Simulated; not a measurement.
# SrP2Zn2, r2SCAN: a self-consistent calculation at fixed positions

Program: an electronic-structure code (development build), plane waves with its own PAW datasets. The cell is a known structure type with other elements put in, then strained and with its atoms displaced. It was generated, and needn't be a real material.

## Input

Lengths are in Å, energies in eV and positions fractional. Keys for the starting density, mixing and convergence are left out.

```yaml
crystal:
  lattice:
    - [8.9e-05, 3.984972, -0.030125]
    - [4.009288, 8.9e-05, 0.001385]
    - [2.00241, 2.042106, -6.507747]
  atoms:
    - { symbol: Sr, position: [0.994219, 0.998498, 0.010086] }
    - { symbol: P, position: [0.361437, 0.342605, 0.28648] }
    - { symbol: P, position: [0.663201, 0.689483, 0.700779] }
    - { symbol: Zn, position: [0.748809, 0.220046, 0.514594] }
    - { symbol: Zn, position: [0.26573, 0.770076, 0.485234] }
kpoints:
  mp_grid: { grid: [5, 5, 3], shift: [0.0, 0.5, 0.5] }
magnetization:
  spin_polarized: false
scf:
  occupations: { method: fermi_dirac }
  lower_state_search: "off"
hamiltonian:
  pseudopotentials: { kind: paw }
  xc: r2scan
basis:
  ecutwfc: 500
```

## Result

- Free energy: -11728.0124 eV per cell, -2345.6025 eV per atom (its zero depends on the PAW datasets)
- Energy extrapolated to zero smearing: -11728.0118 eV per cell
- Valence electrons: 44
- k-points at the start of the run: 38
- Spin: not polarised

Electrons near each atom are the smooth valence density's integral over a sphere (radii in Å: Sr 1.40, P 1.39, Zn 1.40). The spheres may overlap, only waves up to 11 Å⁻¹ are summed, and the values aren't ionic charges.

| Atom | Electrons |
|---|---|
| Sr 1 | 7.96 |
| P 2 | 4.69 |
| P 3 | 4.79 |
| Zn 4 | 11.59 |
| Zn 5 | 11.52 |

Long-wave Fourier components of the smooth valence density, as the integral over the cell of the density times exp(-iG·r), in electrons:

| h k l | d, Å | Re | Im |
|---|---|---|---|
| 0 0 1 | 6.493 | -15.9 | -0.61 |
| 0 1 0 | 3.832 | 6.17 | 0.43 |
| 0 1 1 | 3.830 | 0.40 | -0.10 |
| 1 0 1 | 3.826 | 1.53 | 0.01 |
| 1 0 0 | 3.793 | 1.51 | 0.52 |
| 0 0 2 | 3.246 | 18.5 | -0.94 |
| 1 0 2 | 2.954 | 9.94 | -0.50 |
| 0 1 -1 | 2.942 | 3.73 | -0.30 |
| 0 1 2 | 2.940 | 6.97 | -0.60 |
| 1 0 -1 | 2.910 | 9.97 | -0.04 |
| 1 1 1 | 2.826 | -8.82 | -0.30 |
| 1 -1 0 | 2.826 | -8.73 | 1.45 |
| 1 -1 1 | 2.602 | 18.0 | -1.37 |
| 1 1 2 | 2.601 | 19.2 | -0.49 |

This state isn't known to be the ground state.
